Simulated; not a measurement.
# As4Ti4, PBE with spin-orbit coupling: a self-consistent calculation at fixed positions

Program: an electronic-structure code (development build), plane waves with its own PAW datasets. The cell matches entry 1528330 of the Crystallography Open Database, at 1.015 times its volume per atom.

## Input

Lengths are in Å, energies in eV and positions fractional. Keys for the starting density, mixing and convergence are left out.

```yaml
crystal:
  lattice:
    - [1.833927, 3.176452, 0.0]
    - [-1.833927, 3.176452, 0.0]
    - [0.0, 0.0, 12.360164]
  atoms:
    - { symbol: As, position: [0.0, 0.0, 0.0] }
    - { symbol: As, position: [0.0, 0.0, 0.5] }
    - { symbol: As, position: [0.3333, 0.3334, 0.75] }
    - { symbol: As, position: [0.6666, 0.6667, 0.25] }
    - { symbol: Ti, position: [0.3333, 0.3334, 0.125] }
    - { symbol: Ti, position: [0.6666, 0.6667, 0.625] }
    - { symbol: Ti, position: [0.3333, 0.3334, 0.375] }
    - { symbol: Ti, position: [0.6667, 0.6667, 0.875] }
kpoints:
  mp_grid: { grid: [6, 6, 2], shift: [0.0, 0.0, 0.0] }
magnetization:
  noncollinear: true
  spin_orbit: true
scf:
  occupations: { method: fermi_dirac }
hamiltonian:
  pseudopotentials: { kind: paw_fr }
  xc: pbe
basis:
  ecutwfc: 420
```

## Result

- Free energy: -29431.2871 eV per cell, -3678.9109 eV per atom (its zero depends on the PAW datasets)
- Energy extrapolated to zero smearing: -29431.1978 eV per cell
- Valence electrons: 108
- k-points at the start of the run: 40
- Spin: spinor wavefunctions, with every site's spin moment under 0.01 μB

Electrons near each atom are the smooth valence density's integral over a sphere (radii in Å: As 1.40, Ti 1.40). The spheres may overlap, only waves up to 11 Å⁻¹ are summed, and the values aren't ionic charges.

| Atom | Electrons |
|---|---|
| As 1 | 14.34 |
| As 2 | 14.34 |
| As 3 | 14.33 |
| As 4 | 14.33 |
| Ti 5 | 10.90 |
| Ti 6 | 10.90 |
| Ti 7 | 10.90 |
| Ti 8 | 10.90 |

Long-wave Fourier components of the smooth valence density, as its integral over the cell times exp(-iG·r), in electrons:

| h k l | d, Å | Re | Im |
|---|---|---|---|
| 0 0 2 | 6.180 | -0.05 | 0.00 |
| 0 1 0 | 3.176 | -4.74 | 0.01 |
| 1 0 0 | 3.176 | -4.73 | -0.01 |
| 1 1 0 | 3.176 | -4.73 | 0.00 |
| 0 0 4 | 3.090 | 11.6 | 0.00 |
| 0 1 1 | 3.076 | -0.44 | 0.00 |
| 0 1 -1 | 3.076 | 0.44 | 0.00 |
| 1 0 1 | 3.076 | -0.43 | 0.00 |
| 1 0 -1 | 3.076 | 0.44 | 0.00 |
| 1 1 1 | 3.076 | 0.43 | 0.00 |
| 1 1 -1 | 3.076 | -0.44 | 0.00 |
| 0 1 2 | 2.825 | 29.0 | 0.00 |
| 0 1 -2 | 2.825 | 29.0 | 0.00 |
| 1 0 2 | 2.825 | 29.0 | 0.01 |

This state isn't known to be the ground state.
